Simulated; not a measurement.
# Ni4H2, a composed functional: a self-consistent calculation at fixed positions

Program: an electronic-structure code (development build), plane waves with its own PAW datasets. The cell is disordered. It was generated, and needn't be a real material.

## Input

Lengths are in Å, energies in eV and positions fractional. Keys for the starting density, mixing and convergence are left out.

```yaml
crystal:
  lattice:
    - [3.379257, -0.196192, -0.168239]
    - [0.581132, 4.342867, -0.128321]
    - [-0.29224, 0.060187, 3.576224]
  atoms:
    - { symbol: Ni, position: [0.00297, 0.657335, 0.01512] }
    - { symbol: Ni, position: [0.049935, 0.052115, 0.465971] }
    - { symbol: Ni, position: [0.514001, 0.558326, 0.513232] }
    - { symbol: Ni, position: [0.443323, 0.199634, 0.017265] }
    - { symbol: H, position: [0.638716, 0.861878, 0.248634] }
    - { symbol: H, position: [0.508179, 0.592266, 0.008145] }
kpoints:
  mp_grid: { grid: [5, 4, 5], shift: [0.5, 0.5, 0.5] }
magnetization:
  spin_polarized: false
scf:
  occupations: { method: gaussian, width: 0.1538 }
  lower_state_search: "off"
hamiltonian:
  pseudopotentials: { kind: paw }
  xc:
    exchange: { pbe: { weight: 1.0, kappa: 0.579, mu: 0.268 } }
    correlation: pbesol
basis:
  ecutwfc: 420
```

## Result

- Free energy: -23464.5921 eV per cell, -3910.7653 eV per atom (its zero depends on the PAW datasets)
- Energy extrapolated to zero smearing: -23464.5428 eV per cell
- Valence electrons: 74
- k-points at the start of the run: 50
- Spin: not polarised

Electrons near each atom are the smooth valence density's integral over a sphere (radii in Å: Ni 1.38, H 0.66). The spheres may overlap, only waves up to 11 Å⁻¹ are summed, and the values aren't ionic charges.

| Atom | Electrons |
|---|---|
| Ni 1 | 18.00 |
| Ni 2 | 17.74 |
| Ni 3 | 17.93 |
| Ni 4 | 17.87 |
| H 5 | 0.71 |
| H 6 | 0.74 |

Long-wave Fourier components of the smooth valence density, as its integral over the cell times exp(-iG·r), in electrons:

| h k l | d, Å | Re | Im |
|---|---|---|---|
| 0 1 0 | 4.370 | -3.67 | -0.21 |
| 0 0 1 | 3.557 | 0.92 | -5.62 |
| 1 0 0 | 3.350 | -0.82 | -7.86 |
| 0 1 -1 | 2.777 | -2.40 | 2.02 |
| 1 1 0 | 2.759 | 6.97 | 7.39 |
| 0 1 1 | 2.741 | -4.65 | -5.48 |
| 1 0 -1 | 2.615 | 2.07 | 1.26 |
| 1 -1 0 | 2.569 | 18.6 | -18.4 |
| 1 1 -1 | 2.314 | -33.6 | 29.9 |
| 1 0 1 | 2.294 | 0.07 | -4.64 |
| 0 2 0 | 2.185 | 3.88 | -31.3 |
| 1 -1 -1 | 2.180 | -25.3 | -22.3 |
| 1 1 1 | 2.067 | -29.3 | 28.8 |
| 1 -1 1 | 1.997 | -27.1 | -22.8 |

This state isn't known to be the ground state.
